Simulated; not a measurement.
# Sb4Sn4Cl4, PBE: a self-consistent calculation at fixed positions

Program: an electronic-structure code (development build), plane waves with its own PAW datasets. The cell is a known structure type with other elements put in, then strained and with its atoms displaced. It was generated, and needn't be a real material.

## Input

Lengths are in Å, energies in eV and positions fractional. Keys for the starting density, mixing and convergence are left out.

```yaml
crystal:
  lattice:
    - [8.228528, -0.036059, -0.056218]
    - [-0.017109, 3.986133, 0.001863]
    - [-0.067297, 0.0047, 9.800443]
  atoms:
    - { symbol: Sb, position: [0.111845, 0.24788, 0.124128] }
    - { symbol: Sb, position: [0.380809, 0.740208, 0.636857] }
    - { symbol: Sb, position: [0.604113, 0.255934, 0.368003] }
    - { symbol: Sb, position: [0.889545, 0.781882, 0.876225] }
    - { symbol: Sn, position: [0.839483, 0.232979, 0.051491] }
    - { symbol: Sn, position: [0.659826, 0.744841, 0.543666] }
    - { symbol: Sn, position: [0.335826, 0.249791, 0.452541] }
    - { symbol: Sn, position: [0.164754, 0.755716, 0.954234] }
    - { symbol: Cl, position: [0.500101, 0.23444, 0.820664] }
    - { symbol: Cl, position: [0.976045, 0.759836, 0.333439] }
    - { symbol: Cl, position: [0.021297, 0.230252, 0.678585] }
    - { symbol: Cl, position: [0.48233, 0.734553, 0.164134] }
kpoints:
  mp_grid: { grid: [3, 5, 2], shift: [0.0, 0.5, 0.5] }
magnetization:
  spin_polarized: false
scf:
  occupations: { method: fermi_dirac }
  lower_state_search: "off"
hamiltonian:
  pseudopotentials: { kind: paw }
  xc: pbe
basis:
  ecutwfc: 420
```

## Result

- Free energy: -54346.5632 eV per cell, -4528.8803 eV per atom (its zero depends on the PAW datasets)
- Energy extrapolated to zero smearing: -54346.4530 eV per cell
- Valence electrons: 144
- k-points at the start of the run: 15
- Spin: not polarised

Electrons near each atom are the smooth valence density's integral over a sphere (radii in Å: Sb 1.40, Sn 1.40, Cl 1.28). The spheres may overlap, only waves up to 11 Å⁻¹ are summed, and the values aren't ionic charges.

| Atom | Electrons |
|---|---|
| Sb 1 | 13.40 |
| Sb 2 | 13.24 |
| Sb 3 | 13.35 |
| Sb 4 | 13.36 |
| Sn 5 | 12.58 |
| Sn 6 | 12.46 |
| Sn 7 | 12.51 |
| Sn 8 | 12.55 |
| Cl 9 | 6.16 |
| Cl 10 | 6.14 |
| Cl 11 | 6.15 |
| Cl 12 | 6.15 |

Long-wave Fourier components of the smooth valence density, as its integral over the cell times exp(-iG·r), in electrons:

| h k l | d, Å | Re | Im |
|---|---|---|---|
| 0 0 1 | 9.800 | 1.25 | 0.01 |
| 1 0 0 | 8.228 | -0.05 | -2.04 |
| 1 0 -1 | 6.344 | 37.9 | -0.37 |
| 1 0 1 | 6.259 | 42.0 | -0.12 |
| 0 0 2 | 4.900 | 21.9 | -0.23 |
| 1 0 -2 | 4.236 | 12.5 | 0.74 |
| 1 0 2 | 4.185 | -8.82 | 0.21 |
| 2 0 0 | 4.114 | 8.53 | 1.52 |
| 0 1 0 | 3.986 | 3.21 | -0.16 |
| 2 0 -1 | 3.812 | 16.8 | 1.37 |
| 2 0 1 | 3.775 | -16.2 | 0.17 |
| 0 1 1 | 3.693 | -21.5 | 2.12 |
| 0 1 -1 | 3.691 | 28.3 | -1.58 |
| 1 -1 0 | 3.599 | 4.67 | 1.51 |

This state isn't known to be the ground state.
